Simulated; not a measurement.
# Ir6Hf2B8, PBE: a self-consistent calculation at fixed positions

Program: an electronic-structure code (development build), plane waves with its own PAW datasets. The cell is strained, with displaced atoms. It was generated, and needn't be a real material.

## Input

Lengths are in Å, energies in eV and positions fractional. Keys for the starting density, mixing and convergence are left out.

```yaml
crystal:
  lattice:
    - [7.603046, -0.19195, 0.020891]
    - [-3.967757, 6.618069, -0.018326]
    - [0.009651, -0.004204, 3.637384]
  atoms:
    - { symbol: Ir, position: [0.078783, 0.32786, 0.235068] }
    - { symbol: Ir, position: [0.748484, 0.067672, 0.747931] }
    - { symbol: Ir, position: [0.671741, 0.744282, 0.257376] }
    - { symbol: Ir, position: [0.923464, 0.664416, 0.747721] }
    - { symbol: Ir, position: [0.248103, 0.91715, 0.271337] }
    - { symbol: Ir, position: [0.32315, 0.249225, 0.757594] }
    - { symbol: Hf, position: [0.326642, 0.66675, 0.759413] }
    - { symbol: Hf, position: [0.669993, 0.334515, 0.241476] }
    - { symbol: B, position: [0.003126, 0.000635, 0.990435] }
    - { symbol: B, position: [0.005453, 0.002501, 0.516542] }
    - { symbol: B, position: [0.392911, 0.434522, 0.248068] }
    - { symbol: B, position: [0.95926, 0.395237, 0.738055] }
    - { symbol: B, position: [0.556192, 0.956211, 0.239298] }
    - { symbol: B, position: [0.604706, 0.564679, 0.745743] }
    - { symbol: B, position: [0.037386, 0.596609, 0.25587] }
    - { symbol: B, position: [0.432281, 0.041268, 0.739677] }
kpoints:
  mp_grid: { grid: [3, 3, 5], shift: [0.0, 0.0, 0.0] }
magnetization:
  spin_polarized: false
scf:
  occupations: { method: fermi_dirac }
  lower_state_search: "off"
hamiltonian:
  pseudopotentials: { kind: paw }
  xc: pbe
basis:
  ecutwfc: 420
```

## Result

- Free energy: -104309.3485 eV per cell, -6519.3343 eV per atom (its zero depends on the PAW datasets)
- Energy extrapolated to zero smearing: -104309.2713 eV per cell
- Valence electrons: 178
- k-points at the start of the run: 23
- Spin: not polarised

Electrons near each atom are the smooth valence density's integral over a sphere (radii in Å: Ir 1.40, Hf 1.40, B 1.15). The spheres may overlap, only waves up to 11 Å⁻¹ are summed, and the values aren't ionic charges.

| Atom | Electrons |
|---|---|
| Ir 1 | 16.38 |
| Ir 2 | 16.31 |
| Ir 3 | 16.33 |
| Ir 4 | 16.38 |
| Ir 5 | 16.42 |
| Ir 6 | 16.39 |
| Hf 7 | 24.09 |
| Hf 8 | 24.06 |
| B 9 | 3.04 |
| B 10 | 3.04 |
| B 11 | 3.20 |
| B 12 | 3.13 |
| B 13 | 3.07 |
| B 14 | 3.16 |
| B 15 | 3.20 |
| B 16 | 3.10 |

Long-wave Fourier components of the smooth valence density, as its integral over the cell times exp(-iG·r), in electrons:

| h k l | d, Å | Re | Im |
|---|---|---|---|
| 1 -1 0 | 6.712 | -10.9 | -0.04 |
| 0 1 0 | 6.516 | -11.0 | 0.88 |
| 1 0 0 | 6.422 | -8.10 | -0.92 |
| 1 -2 0 | 3.856 | 9.71 | 3.16 |
| 2 -1 0 | 3.798 | 9.17 | 0.88 |
| 1 1 0 | 3.691 | 8.63 | -0.58 |
| 0 0 1 | 3.637 | 1.21 | 0.47 |
| 2 -2 0 | 3.356 | -29.2 | 1.62 |
| 0 2 0 | 3.258 | -29.3 | -0.04 |
| 2 0 0 | 3.211 | -33.2 | -1.39 |
| 1 -1 1 | 3.206 | -17.7 | 1.85 |
| 1 -1 -1 | 3.190 | 17.3 | 2.17 |
| 0 1 -1 | 3.179 | 14.9 | -3.43 |
| 0 1 1 | 3.173 | -20.0 | -1.51 |

This state isn't known to be the ground state.
